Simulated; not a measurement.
# ReBr6K2, PBE: a self-consistent calculation at fixed positions

Program: an electronic-structure code (development build), plane waves with its own PAW datasets. The cell is strained, with displaced atoms. It was generated, and needn't be a real material.

## Input

Lengths are in Å, energies in eV and positions fractional. Keys for the starting density, mixing and convergence are left out.

```yaml
crystal:
  lattice:
    - [0.140244, 5.107638, 5.129647]
    - [5.296008, 0.044814, 5.225077]
    - [5.370235, 5.277295, -0.029412]
  atoms:
    - { symbol: Re, position: [0.009626, 0.984231, 0.021508] }
    - { symbol: Br, position: [0.797469, 0.214756, 0.237799] }
    - { symbol: Br, position: [0.249733, 0.720881, 0.262328] }
    - { symbol: Br, position: [0.237261, 0.779521, 0.751087] }
    - { symbol: Br, position: [0.753247, 0.256616, 0.750378] }
    - { symbol: Br, position: [0.232183, 0.225031, 0.80902] }
    - { symbol: Br, position: [0.752748, 0.77075, 0.243294] }
    - { symbol: K, position: [0.251095, 0.258165, 0.240303] }
    - { symbol: K, position: [0.741853, 0.748457, 0.755154] }
kpoints:
  mp_grid: { grid: [3, 3, 3], shift: [0.5, 0.5, 0.0] }
magnetization:
  spin_polarized: false
scf:
  occupations: { method: fermi_dirac }
  lower_state_search: "off"
hamiltonian:
  pseudopotentials: { kind: paw }
  xc: pbe
basis:
  ecutwfc: 420
```

## Result

- Free energy: -30650.5215 eV per cell, -3405.6135 eV per atom (its zero depends on the PAW datasets)
- Energy extrapolated to zero smearing: -30650.3620 eV per cell
- Valence electrons: 75
- k-points at the start of the run: 14
- Spin: not polarised

Electrons near each atom are the smooth valence density's integral over a sphere (radii in Å: Re 1.40, Br 1.40, K 1.40). The spheres may overlap, only waves up to 11 Å⁻¹ are summed, and the values aren't ionic charges.

| Atom | Electrons |
|---|---|
| Re 1 | 13.65 |
| Br 2 | 6.22 |
| Br 3 | 6.12 |
| Br 4 | 6.12 |
| Br 5 | 6.05 |
| Br 6 | 6.18 |
| Br 7 | 6.15 |
| K 8 | 7.79 |
| K 9 | 7.78 |

Long-wave Fourier components of the smooth valence density, as the integral over the cell of the density times exp(-iG·r), in electrons:

| h k l | d, Å | Re | Im |
|---|---|---|---|
| 0 0 1 | 6.118 | 15.6 | -1.96 |
| 1 1 1 | 6.070 | 14.4 | -1.14 |
| 0 1 0 | 6.003 | 14.7 | 1.19 |
| 1 0 0 | 5.857 | 15.0 | -0.94 |
| 0 1 1 | 5.259 | 8.59 | -2.14 |
| 1 1 0 | 5.191 | 8.48 | -0.49 |
| 1 0 1 | 5.166 | 7.71 | -4.31 |
| 1 1 2 | 3.764 | 13.0 | -3.67 |
| 1 2 1 | 3.719 | 13.9 | 1.66 |
| 0 1 -1 | 3.707 | 14.0 | -0.41 |
| 1 0 -1 | 3.670 | 14.3 | 0.57 |
| 2 1 1 | 3.617 | 13.3 | -1.97 |
| 1 -1 0 | 3.611 | 14.0 | 0.72 |
| 1 2 2 | 3.204 | 7.41 | -1.02 |

This state isn't known to be the ground state.
